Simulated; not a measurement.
# Se4HgIn2, BLYP: a self-consistent calculation at fixed positions

Program: an electronic-structure code (development build), plane waves with its own PAW datasets. The cell matches entry 1537377 of the Crystallography Open Database, at 1.030 times its volume per atom.

## Input

Lengths are in Å, energies in eV and positions fractional. Keys for the starting density, mixing and convergence are left out.

```yaml
crystal:
  lattice:
    - [0.0, 5.821209, 0.0]
    - [5.821209, 0.0, 0.0]
    - [2.910605, 2.910605, -5.958559]
  atoms:
    - { symbol: Se, position: [0.367, 0.407, 0.726] }
    - { symbol: Se, position: [0.593, 0.093, 0.274] }
    - { symbol: Se, position: [0.907, 0.867, 0.726] }
    - { symbol: Se, position: [0.133, 0.633, 0.274] }
    - { symbol: Hg, position: [0.0, 0.0, 0.0] }
    - { symbol: In, position: [0.75, 0.25, 0.5] }
    - { symbol: In, position: [0.5, 0.5, 0.0] }
kpoints:
  mp_grid: { grid: [4, 4, 3], shift: [0.5, 0.5, 0.0] }
magnetization:
  spin_polarized: false
scf:
  occupations: { method: fermi_dirac }
  lower_state_search: "off"
hamiltonian:
  pseudopotentials: { kind: paw }
  xc: blyp
basis:
  ecutwfc: 420
```

## Result

- Free energy: -46992.2563 eV per cell, -6713.1795 eV per atom (its zero depends on the PAW datasets)
- Energy extrapolated to zero smearing: -46992.2561 eV per cell
- Valence electrons: 110
- k-points at the start of the run: 24
- Spin: not polarised

Electrons near each atom are the smooth valence density's integral over a sphere (radii in Å: Se 1.40, Hg 1.40, In 1.40). The spheres may overlap, only waves up to 11 Å⁻¹ are summed, and the values aren't ionic charges.

| Atom | Electrons |
|---|---|
| Se 1 | 15.04 |
| Se 2 | 15.04 |
| Se 3 | 15.04 |
| Se 4 | 15.04 |
| Hg 5 | 18.66 |
| In 6 | 11.54 |
| In 7 | 11.49 |

Long-wave Fourier components of the smooth valence density, as its integral over the cell times exp(-iG·r), in electrons:

| h k l | d, Å | Re | Im |
|---|---|---|---|
| 0 0 1 | 5.959 | 8.83 | 0.00 |
| 0 1 0 | 5.231 | 6.37 | -5.13 |
| 1 0 1 | 5.231 | 6.37 | -5.13 |
| 0 1 1 | 5.231 | 6.37 | 5.13 |
| 1 0 0 | 5.231 | 6.37 | 5.13 |
| 1 1 1 | 4.116 | 14.4 | 0.00 |
| 1 -1 0 | 4.116 | 14.4 | 0.00 |
| 1 1 2 | 3.387 | 30.4 | -45.7 |
| 1 1 0 | 3.387 | 30.4 | 45.7 |
| 1 -1 1 | 3.387 | 30.4 | 45.7 |
| 1 -1 -1 | 3.387 | 30.4 | -45.7 |
| 0 1 2 | 3.281 | 5.33 | -11.0 |
| 0 1 -1 | 3.281 | 5.33 | 11.0 |
| 1 0 2 | 3.281 | 5.33 | 11.0 |

This state isn't known to be the ground state.
